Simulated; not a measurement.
# Hf2Au, PBE: a self-consistent calculation at fixed positions

Program: an electronic-structure code (development build), plane waves with its own PAW datasets. The cell is a known structure type with other elements put in, at an estimated volume. It was generated, and needn't be a real material.

## Input

Lengths are in Å, energies in eV and positions fractional. Keys for the starting density, mixing and convergence are left out.

```yaml
crystal:
  lattice:
    - [0.0, 3.425615, 0.0]
    - [3.425615, 0.0, 0.0]
    - [1.712808, 1.712808, -6.019953]
  atoms:
    - { symbol: Hf, position: [0.34, 0.34, 0.32] }
    - { symbol: Hf, position: [0.66, 0.66, 0.68] }
    - { symbol: Au, position: [0.0, 0.0, 0.0] }
kpoints:
  mp_grid: { grid: [6, 6, 3], shift: [0.0, 0.0, 0.0] }
magnetization:
  spin_polarized: false
scf:
  occupations: { method: tetrahedron }
  lower_state_search: "off"
hamiltonian:
  pseudopotentials: { kind: paw }
  xc: pbe
basis:
  ecutwfc: 420
```

## Result

- Free energy: -44592.9538 eV per cell, -14864.3179 eV per atom (its zero depends on the PAW datasets)
- Valence electrons: 71
- k-points at the start of the run: 34
- Spin: not polarised

Electrons near each atom are the smooth valence density's integral over a sphere (radii in Å: Hf 1.40, Au 1.40). The spheres may overlap, only waves up to 11 Å⁻¹ are summed, and the values aren't ionic charges.

| Atom | Electrons |
|---|---|
| Hf 1 | 23.73 |
| Hf 2 | 23.73 |
| Au 3 | 17.82 |

Long-wave Fourier components of the smooth valence density, as its integral over the cell times exp(-iG·r), in electrons:

| h k l | d, Å | Re | Im |
|---|---|---|---|
| 0 0 1 | 6.020 | -3.05 | 0.00 |
| 0 1 0 | 3.295 | -6.96 | 0.00 |
| 0 1 1 | 3.295 | -6.96 | 0.00 |
| 1 0 0 | 3.295 | -6.96 | 0.00 |
| 1 0 1 | 3.295 | -6.96 | 0.00 |
| 0 0 2 | 3.010 | -10.2 | 0.00 |
| 0 1 2 | 2.606 | 41.1 | 0.00 |
| 0 1 -1 | 2.606 | 41.1 | 0.00 |
| 1 0 2 | 2.606 | 41.1 | 0.00 |
| 1 0 -1 | 2.606 | 41.1 | 0.00 |
| 1 1 1 | 2.422 | 38.7 | 0.00 |
| 1 -1 0 | 2.422 | 38.7 | 0.00 |
| 1 1 0 | 2.247 | -3.25 | 0.00 |
| 1 1 2 | 2.247 | -3.24 | 0.00 |

This state isn't known to be the ground state.
